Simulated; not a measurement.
# ZrTe4Ag2CsK, a composed functional: a self-consistent calculation at fixed positions

Program: an electronic-structure code (development build), plane waves with its own PAW datasets. The cell is a crystal's, with a point defect. It was generated, and needn't be a real material.

## Input

Lengths are in Å, energies in eV and positions fractional. Keys for the starting density, mixing and convergence are left out.

```yaml
crystal:
  lattice:
    - [6.53198, 0.008861, -0.014925]
    - [3.255667, -7.602225, 0.013701]
    - [0.014948, 0.018194, -6.550582]
  atoms:
    - { symbol: Zr, position: [0.991831, 0.006244, 0.998296] }
    - { symbol: Te, position: [0.134338, 0.214439, 0.243503] }
    - { symbol: Te, position: [0.861185, 0.791365, 0.246924] }
    - { symbol: Te, position: [0.34368, 0.789543, 0.762985] }
    - { symbol: Te, position: [0.655225, 0.20855, 0.753383] }
    - { symbol: Ag, position: [0.002816, 0.990013, 0.501145] }
    - { symbol: Ag, position: [0.495191, 0.006738, 0.998717] }
    - { symbol: Cs, position: [0.495425, 0.508945, 0.260731] }
    - { symbol: K, position: [0.000433, 0.496088, 0.737149] }
kpoints:
  mp_grid: { grid: [3, 3, 3], shift: [0.5, 0.5, 0.0] }
magnetization:
  spin_polarized: false
scf:
  occupations: { method: fermi_dirac, width: 0.0298 }
  lower_state_search: "off"
hamiltonian:
  pseudopotentials: { kind: paw }
  xc: { exchange: rpw86, correlation: none }
basis:
  ecutwfc: 420
```

## Result

- Free energy: -54311.0284 eV per cell, -6034.5587 eV per atom (its zero depends on the PAW datasets)
- Energy extrapolated to zero smearing: -54311.0284 eV per cell
- Valence electrons: 132
- k-points at the start of the run: 14
- Spin: not polarised

Electrons near each atom are the smooth valence density's integral over a sphere (radii in Å: Zr 1.40, Te 1.40, Ag 1.40, Cs 1.40, K 1.40). The spheres may overlap, only waves up to 11 Å⁻¹ are summed, and the values aren't ionic charges.

| Atom | Electrons |
|---|---|
| Zr 1 | 10.05 |
| Te 2 | 14.19 |
| Te 3 | 14.20 |
| Te 4 | 14.21 |
| Te 5 | 14.22 |
| Ag 6 | 18.09 |
| Ag 7 | 18.07 |
| Cs 8 | 6.65 |
| K 9 | 7.78 |

Long-wave Fourier components of the smooth valence density, as its integral over the cell times exp(-iG·r), in electrons:

| h k l | d, Å | Re | Im |
|---|---|---|---|
| 0 1 0 | 7.606 | 44.9 | 0.09 |
| 0 0 1 | 6.551 | 11.2 | 1.05 |
| 1 0 0 | 6.008 | 13.1 | -0.33 |
| 1 1 0 | 5.996 | 11.1 | 0.98 |
| 0 1 -1 | 4.977 | 9.83 | -1.10 |
| 0 1 1 | 4.950 | 10.6 | -2.05 |
| 1 0 1 | 4.442 | -23.0 | -18.6 |
| 1 1 1 | 4.427 | -22.2 | 17.8 |
| 1 1 -1 | 4.419 | -21.9 | -20.0 |
| 1 0 -1 | 4.414 | -23.2 | 17.5 |
| 1 -1 0 | 4.011 | 4.77 | -0.29 |
| 1 2 0 | 4.000 | 8.12 | 3.68 |
| 0 2 0 | 3.803 | 6.92 | 0.32 |
| 1 -1 1 | 3.432 | -20.3 | -46.6 |

This state isn't known to be the ground state.
